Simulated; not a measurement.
# H2Br2, r2SCAN: a self-consistent calculation at fixed positions

Program: an electronic-structure code (development build), plane waves with its own PAW datasets. The cell is a crystal's, with a point defect. It was generated, and needn't be a real material.

## Input

Lengths are in Å, energies in eV and positions fractional. Keys for the starting density, mixing and convergence are left out.

```yaml
crystal:
  lattice:
    - [-2.927405, -0.0151, 2.89878]
    - [2.858804, -0.037688, 2.830179]
    - [-0.022588, 5.664789, -0.052787]
  atoms:
    - { symbol: H, position: [0.00594, 0.994165, 0.990368] }
    - { symbol: Br, position: [0.49659, 0.498818, 0.517541] }
    - { symbol: H, position: [0.997891, 0.00267, 0.480723] }
    - { symbol: Br, position: [0.497024, 0.496342, 0.998723] }
kpoints:
  mp_grid: { grid: [5, 5, 3], shift: [0.5, 0.0, 0.5] }
magnetization:
  spin_polarized: false
scf:
  occupations: { method: fermi_dirac }
  lower_state_search: "off"
hamiltonian:
  pseudopotentials: { kind: paw }
  xc: r2scan
basis:
  ecutwfc: 500
```

## Result

- Free energy: -5612.4088 eV per cell, -1403.1022 eV per atom (its zero depends on the PAW datasets)
- Energy extrapolated to zero smearing: -5612.3740 eV per cell
- Valence electrons: 16
- k-points at the start of the run: 38
- Spin: not polarised

Electrons near each atom are the smooth valence density's integral over a sphere (radii in Å: H 0.66, Br 1.40). The spheres may overlap, only waves up to 11 Å⁻¹ are summed, and the values aren't ionic charges.

| Atom | Electrons |
|---|---|
| H 1 | 0.38 |
| Br 2 | 5.80 |
| H 3 | 0.38 |
| Br 4 | 5.80 |

Long-wave Fourier components of the smooth valence density, as its integral over the cell times exp(-iG·r), in electrons:

| h k l | d, Å | Re | Im |
|---|---|---|---|
| 0 0 1 | 5.664 | 0.03 | 0.58 |
| 1 0 0 | 4.120 | -7.08 | -0.19 |
| 0 1 0 | 4.022 | -6.90 | -0.11 |
| 1 0 -1 | 3.344 | -0.03 | 0.41 |
| 1 0 1 | 3.320 | -0.01 | -0.45 |
| 0 1 -1 | 3.309 | -0.02 | 0.40 |
| 0 1 1 | 3.251 | -0.01 | -0.43 |
| 1 -1 0 | 2.892 | 6.00 | 0.00 |
| 1 1 0 | 2.864 | 5.89 | 0.17 |
| 0 0 2 | 2.832 | 6.08 | -0.35 |
| 1 -1 1 | 2.585 | 0.01 | 0.13 |
| 1 1 -1 | 2.575 | 0.02 | -0.18 |
| 1 -1 -1 | 2.567 | 0.01 | -0.28 |
| 1 1 1 | 2.537 | 0.01 | 0.22 |

This state isn't known to be the ground state.
